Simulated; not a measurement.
# Ni3Li, a composed functional: a self-consistent calculation at fixed positions

Program: an electronic-structure code (development build), plane waves with its own PAW datasets. The cell is a known structure type with other elements put in, at an estimated volume. It was generated, and needn't be a real material.

## Input

Lengths are in Å, energies in eV and positions fractional. Keys for the starting density, mixing and convergence are left out.

```yaml
crystal:
  lattice:
    - [0.0, 3.480937, 0.0]
    - [3.480937, 0.0, 0.0]
    - [1.740468, 1.740468, -3.550121]
  atoms:
    - { symbol: Ni, position: [0.5, 0.5, 0.0] }
    - { symbol: Li, position: [0.0, 0.0, 0.0] }
    - { symbol: Ni, position: [0.75, 0.25, 0.5] }
    - { symbol: Ni, position: [0.25, 0.75, 0.5] }
kpoints:
  mp_grid: { grid: [6, 6, 5], shift: [0.0, 0.0, 0.5] }
magnetization:
  spin_polarized: false
scf:
  occupations: { method: methfessel_paxton, width: 0.2865 }
  lower_state_search: "off"
hamiltonian:
  pseudopotentials: { kind: paw }
  xc: { exchange: r2scan, correlation: pbe }
basis:
  ecutwfc: 500
```

## Result

- Free energy: -17738.4716 eV per cell, -4434.6179 eV per atom (its zero depends on the PAW datasets)
- Energy extrapolated to zero smearing: -17738.4620 eV per cell
- Valence electrons: 57
- k-points at the start of the run: 55
- Spin: not polarised

Electrons near each atom are the smooth valence density's integral over a sphere (radii in Å: Ni 1.38, Li 1.40). The spheres may overlap, only waves up to 11 Å⁻¹ are summed, and the values aren't ionic charges.

| Atom | Electrons |
|---|---|
| Ni 1 | 17.87 |
| Li 2 | 3.60 |
| Ni 3 | 17.88 |
| Ni 4 | 17.88 |

Long-wave Fourier components of the smooth valence density, as its integral over the cell times exp(-iG·r), in electrons:

| h k l | d, Å | Re | Im |
|---|---|---|---|
| 0 0 1 | 3.550 | -12.5 | 0.00 |
| 0 1 0 | 3.126 | -11.9 | 0.00 |
| 0 1 1 | 3.126 | -11.9 | 0.00 |
| 1 0 0 | 3.126 | -11.9 | 0.00 |
| 1 0 1 | 3.126 | -11.9 | 0.00 |
| 1 1 1 | 2.461 | -10.5 | 0.00 |
| 1 -1 0 | 2.461 | -10.5 | 0.00 |
| 1 1 0 | 2.023 | 33.2 | 0.00 |
| 1 1 2 | 2.023 | 33.2 | 0.00 |
| 1 -1 1 | 2.023 | 33.2 | 0.00 |
| 1 -1 -1 | 2.023 | 33.2 | 0.00 |
| 0 1 -1 | 1.957 | -8.80 | 0.00 |
| 1 0 -1 | 1.957 | -8.80 | 0.00 |
| 0 1 2 | 1.957 | -8.80 | 0.00 |

This state isn't known to be the ground state.
